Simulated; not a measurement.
# Rb3Au3P2, PBE0: a self-consistent calculation at fixed positions

Program: an electronic-structure code (development build), plane waves with its own PAW datasets. The cell is a known structure type with other elements put in, then strained and with its atoms displaced. It was generated, and needn't be a real material.

## Input

Lengths are in Å, energies in eV and positions fractional. Keys for the starting density, mixing and convergence are left out.

```yaml
crystal:
  lattice:
    - [3.168216, 5.527238, -0.014128]
    - [-3.22051, 5.55743, 0.006039]
    - [-3.225709, 1.857297, 7.207802]
  atoms:
    - { symbol: Rb, position: [0.509942, 0.006453, 0.505837] }
    - { symbol: Rb, position: [0.094344, 0.824401, 0.241966] }
    - { symbol: Rb, position: [0.92106, 0.136491, 0.772675] }
    - { symbol: Au, position: [0.484227, 0.51097, 0.993307] }
    - { symbol: Au, position: [0.007528, 0.492329, 0.018769] }
    - { symbol: Au, position: [0.489295, 0.991552, 0.004365] }
    - { symbol: P, position: [0.266024, 0.507493, 0.739229] }
    - { symbol: P, position: [0.780965, 0.471439, 0.26373] }
kpoints:
  mp_grid: { grid: [2, 2, 2], shift: [0, 0, 0] }
magnetization:
  spin_polarized: false
scf:
  occupations: { method: gaussian, width: 0.0301 }
hamiltonian:
  pseudopotentials: { kind: paw }
  xc: pbe0
basis:
  ecutwfc: 420
```

## Result

The hybrid ran on the mesh above. Its free energy and density were then corrected to a 4×4×3 mesh, by adding the change that a PBE run showed between the two meshes.

- Free energy: -50772.5775 eV per cell, -6346.5722 eV per atom (its zero depends on the PAW datasets)
- Valence electrons: 94
- k-points at the start of the run: 8
- Spin: not polarised

Electrons near each atom are the smooth valence density's integral over a sphere (radii in Å: Rb 1.40, Au 1.40, P 1.39). The spheres may overlap, only waves up to 11 Å⁻¹ are summed, and the values aren't ionic charges.

| Atom | Electrons |
|---|---|
| Rb 1 | 7.43 |
| Rb 2 | 7.47 |
| Rb 3 | 7.47 |
| Au 4 | 17.78 |
| Au 5 | 17.79 |
| Au 6 | 17.73 |
| P 7 | 4.29 |
| P 8 | 4.32 |

Long-wave Fourier components of the smooth valence density, as its integral over the cell times exp(-iG·r), in electrons:

| h k l | d, Å | Re | Im |
|---|---|---|---|
| 0 0 1 | 7.199 | 45.4 | -1.57 |
| 0 1 1 | 5.388 | -11.3 | 3.39 |
| 1 1 0 | 5.370 | -10.1 | 0.09 |
| 1 0 0 | 5.333 | -10.9 | -3.65 |
| 0 1 0 | 4.932 | -9.33 | 1.33 |
| 1 1 1 | 4.928 | -9.91 | 1.46 |
| 1 0 -1 | 4.922 | -8.73 | -0.50 |
| 0 1 2 | 3.882 | -7.14 | 1.95 |
| 1 1 -1 | 3.870 | -6.59 | -5.12 |
| 1 0 1 | 3.845 | -8.04 | -5.83 |
| 0 0 2 | 3.599 | 30.0 | -2.12 |
| 1 0 -2 | 3.410 | -24.4 | 0.25 |
| 1 1 2 | 3.404 | -24.6 | 4.59 |
| 0 1 -1 | 3.403 | -23.8 | -0.81 |

This state isn't known to be the ground state.
